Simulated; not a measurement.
# F4S4Hg6, r2SCAN: a self-consistent calculation at fixed positions

Program: an electronic-structure code (development build), plane waves with its own PAW datasets. The cell matches entry 1528807 of the Crystallography Open Database, at 1.029 times its volume per atom.

## Input

Lengths are in Å, energies in eV and positions fractional. Keys for the starting density, mixing and convergence are left out.

```yaml
crystal:
  lattice:
    - [-4.109301, 4.109301, 4.109301]
    - [4.109301, -4.109301, 4.109301]
    - [4.109301, 4.109301, -4.109301]
  atoms:
    - { symbol: F, position: [0.08, 0.08, 0.08] }
    - { symbol: F, position: [0.5, 0.0, 0.42] }
    - { symbol: F, position: [0.42, 0.5, 0.0] }
    - { symbol: F, position: [0.0, 0.42, 0.5] }
    - { symbol: S, position: [0.576, 0.576, 0.576] }
    - { symbol: S, position: [0.5, 0.0, 0.924] }
    - { symbol: S, position: [0.924, 0.5, 0.0] }
    - { symbol: S, position: [0.0, 0.924, 0.5] }
    - { symbol: Hg, position: [0.25, 0.578, 0.328] }
    - { symbol: Hg, position: [0.75, 0.922, 0.172] }
    - { symbol: Hg, position: [0.328, 0.25, 0.578] }
    - { symbol: Hg, position: [0.172, 0.75, 0.922] }
    - { symbol: Hg, position: [0.578, 0.328, 0.25] }
    - { symbol: Hg, position: [0.922, 0.172, 0.75] }
kpoints:
  mp_grid: { grid: [3, 3, 3], shift: [0.5, 0.5, 0.5] }
magnetization:
  spin_polarized: false
scf:
  occupations: { method: fermi_dirac, width: 0.0659 }
  lower_state_search: "off"
hamiltonian:
  pseudopotentials: { kind: paw }
  xc: r2scan
basis:
  ecutwfc: 500
```

## Result

- Free energy: -89830.1718 eV per cell, -6416.4408 eV per atom (its zero depends on the PAW datasets)
- Energy extrapolated to zero smearing: -89830.1718 eV per cell
- Valence electrons: 172
- k-points at the start of the run: 4
- Spin: not polarised

Electrons near each atom are the smooth valence density's integral over a sphere (radii in Å: F 0.96, S 1.32, Hg 1.40). The spheres may overlap, only waves up to 11 Å⁻¹ are summed, and the values aren't ionic charges.

| Atom | Electrons |
|---|---|
| F 1 | 6.65 |
| F 2 | 6.65 |
| F 3 | 6.65 |
| F 4 | 6.65 |
| S 5 | 5.38 |
| S 6 | 5.38 |
| S 7 | 5.38 |
| S 8 | 5.38 |
| Hg 9 | 18.54 |
| Hg 10 | 18.54 |
| Hg 11 | 18.54 |
| Hg 12 | 18.54 |
| Hg 13 | 18.54 |
| Hg 14 | 18.54 |

Long-wave Fourier components of the smooth valence density, as its integral over the cell times exp(-iG·r), in electrons:

| h k l | d, Å | Re | Im |
|---|---|---|---|
| 0 0 1 | 5.811 | 0.00 | -16.3 |
| 0 1 0 | 5.811 | 0.00 | -16.3 |
| 0 1 -1 | 5.811 | 0.00 | 16.3 |
| 1 0 0 | 5.811 | 0.00 | -16.3 |
| 1 0 -1 | 5.811 | 0.00 | -16.3 |
| 1 -1 0 | 5.811 | 0.00 | 16.3 |
| 1 1 -1 | 4.109 | -8.60 | 0.00 |
| 1 -1 1 | 4.109 | -8.60 | 0.00 |
| 1 -1 -1 | 4.109 | -8.60 | 0.00 |
| 0 1 1 | 3.355 | 18.5 | 29.3 |
| 0 1 -2 | 3.355 | 18.5 | 29.3 |
| 0 2 -1 | 3.355 | -18.5 | 29.3 |
| 1 0 1 | 3.355 | 18.5 | 29.3 |
| 1 0 -2 | 3.355 | -18.5 | -29.3 |

This state isn't known to be the ground state.
